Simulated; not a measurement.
# Ba2O6MnW, r2SCAN +U: a self-consistent calculation at fixed positions

Program: an electronic-structure code (development build), plane waves with its own PAW datasets. The cell is a slab in vacuum. It was generated, and needn't be a real material.

## Input

Lengths are in Å, energies in eV and positions fractional. Keys for the starting density, mixing and convergence are left out.

```yaml
crystal:
  lattice:
    - [5.623918, 0.0, 0.0]
    - [2.799772, 4.894929, 0.0]
    - [0.0, 0.0, 20.56657074]
  atoms:
    - { symbol: Ba, position: [0.421105, 0.441779, 0.52899603] }
    - { symbol: Ba, position: [0.789459, 0.777722, 0.41788075] }
    - { symbol: O, position: [0.937303, 0.429584, 0.52538109] }
    - { symbol: O, position: [0.420655, 0.976027, 0.52731685] }
    - { symbol: O, position: [0.285736, 0.795552, 0.41355647] }
    - { symbol: O, position: [0.779962, 0.303696, 0.41372204] }
    - { symbol: O, position: [0.282237, 0.271962, 0.41329204] }
    - { symbol: O, position: [0.937805, 0.964074, 0.5312433] }
    - { symbol: Mn, position: [0.136934, 0.114343, 0.46415701] }
    - { symbol: W, position: [0.782979, 0.760794, 0.58670796] }
kpoints:
  mp_grid: { grid: [4, 4, 1], shift: [0.5, 0.0, 0.0] }
magnetization:
  spin_polarized: false
scf:
  occupations: { method: fermi_dirac }
  lower_state_search: "off"
hamiltonian:
  pseudopotentials: { kind: paw }
  xc: r2scan
  hubbard:
    projectors: atomic
    sites:
      - { species: Mn, l: d, u_eff: 2.49 }
      - { species: W, l: d, u_eff: 2.0 }
efield:
  axis: 3
  dipole_correction: true
  amplitude: 0.122
basis:
  ecutwfc: 500
```

## Result

- Free energy: -29632.9423 eV per cell, -2963.2942 eV per atom (its zero depends on the PAW datasets)
- Energy extrapolated to zero smearing: -29632.8103 eV per cell
- Valence electrons: 85
- k-points at the start of the run: 8
- Spin: not polarised

Electrons near each atom are the smooth valence density's integral over a sphere (radii in Å: Ba 1.40, O 0.95, Mn 1.40, W 1.40). The spheres may overlap, only waves up to 11 Å⁻¹ are summed, and the values aren't ionic charges.

| Atom | Electrons |
|---|---|
| Ba 1 | 7.39 |
| Ba 2 | 7.36 |
| O 3 | 5.64 |
| O 4 | 5.65 |
| O 5 | 5.52 |
| O 6 | 5.48 |
| O 7 | 5.56 |
| O 8 | 5.59 |
| Mn 9 | 15.50 |
| W 10 | 12.17 |

Eigenvalues of the Hubbard occupation matrices (for one spin):

- Mn 9 3d: 0.46 0.53 0.56 0.69 0.81
- W 10 5d: 0.34 0.37 0.45 0.59 0.90

Long-wave Fourier components of the smooth valence density, as the integral over the cell of the density times exp(-iG·r), in electrons:

| h k l | d, Å | Re | Im |
|---|---|---|---|
| 0 0 1 | 20.567 | -77.2 | -5.46 |
| 0 0 2 | 10.283 | 56.7 | 8.98 |
| 0 0 3 | 6.856 | -30.7 | -9.14 |
| 0 0 4 | 5.142 | 6.88 | 5.66 |
| 0 1 0 | 4.895 | 10.3 | 0.50 |
| 1 0 0 | 4.882 | 10.5 | -0.04 |
| 1 1 0 | 4.871 | -10.9 | -10.3 |
| 0 1 1 | 4.762 | -16.6 | -0.64 |
| 0 1 -1 | 4.762 | -3.13 | 2.41 |
| 1 0 1 | 4.750 | -16.9 | 0.68 |
| 1 0 -1 | 4.750 | -2.91 | 1.94 |
| 1 1 1 | 4.740 | 4.15 | 5.72 |
| 1 1 -1 | 4.740 | 14.4 | 14.7 |
| 0 1 2 | 4.420 | 20.3 | -1.40 |

This state isn't known to be the ground state. Spin polarisation was switched off, and a magnetic state may lie much lower.
